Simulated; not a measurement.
# SmNi5, r2SCAN: a self-consistent calculation at fixed positions

Program: an electronic-structure code (development build), plane waves with its own PAW datasets. The cell is a known structure type with other elements put in, at an estimated volume. It was generated, and needn't be a real material.

## Input

Lengths are in Å, energies in eV and positions fractional. Keys for the starting density, mixing and convergence are left out.

```yaml
crystal:
  lattice:
    - [4.98796967, 0.0, 0.0]
    - [-2.49398483, 4.31971033, 0.0]
    - [0.0, 0.0, 4.0289765]
  atoms:
    - { symbol: Sm, position: [0.0, 0.0, 0.0] }
    - { symbol: Ni, position: [0.3333, 0.6667, 0.0] }
    - { symbol: Ni, position: [0.6666, 0.3333, 0.0] }
    - { symbol: Ni, position: [0.5, 0.0, 0.5] }
    - { symbol: Ni, position: [0.5, 0.5, 0.5] }
    - { symbol: Ni, position: [0.0, 0.5, 0.5] }
kpoints:
  mp_grid: { grid: [4, 4, 5], shift: [0.0, 0.0, 0.0] }
magnetization:
  spin_polarized: false
scf:
  occupations: { method: tetrahedron }
hamiltonian:
  pseudopotentials: { kind: paw }
  xc: r2scan
basis:
  ecutwfc: 500
```

## Result

- Free energy: -37480.3738 eV per cell, -6246.7290 eV per atom (its zero depends on the PAW datasets)
- Valence electrons: 106
- k-points at the start of the run: 42 (the crystal's symmetry wasn't imposed)
- Spin: not polarised

Electrons near each atom are the smooth valence density's integral over a sphere (radii in Å: Sm 1.40, Ni 1.38). The spheres may overlap, only waves up to 11 Å⁻¹ are summed, and the values aren't ionic charges.

| Atom | Electrons |
|---|---|
| Sm 1 | 13.68 |
| Ni 2 | 17.80 |
| Ni 3 | 17.80 |
| Ni 4 | 17.85 |
| Ni 5 | 17.85 |
| Ni 6 | 17.85 |

Long-wave Fourier components of the smooth valence density, as its integral over the cell times exp(-iG·r), in electrons:

| h k l | d, Å | Re | Im |
|---|---|---|---|
| 0 1 0 | 4.320 | -19.8 | 0.00 |
| 1 0 0 | 4.320 | -19.8 | 0.00 |
| 1 -1 0 | 4.320 | -19.8 | 0.00 |
| 0 0 1 | 4.029 | -4.26 | 0.00 |
| 0 1 1 | 2.946 | 8.50 | 0.00 |
| 0 1 -1 | 2.946 | 8.50 | 0.00 |
| 1 0 1 | 2.946 | 8.49 | 0.00 |
| 1 0 -1 | 2.946 | 8.49 | 0.00 |
| 1 -1 1 | 2.946 | 8.49 | 0.00 |
| 1 -1 -1 | 2.946 | 8.49 | 0.00 |
| 1 1 0 | 2.494 | 19.2 | 0.01 |
| 1 -2 0 | 2.494 | 19.2 | 0.01 |
| 2 -1 0 | 2.494 | 19.2 | 0.02 |
| 0 2 0 | 2.160 | 27.9 | 0.00 |

This state isn't known to be the ground state.
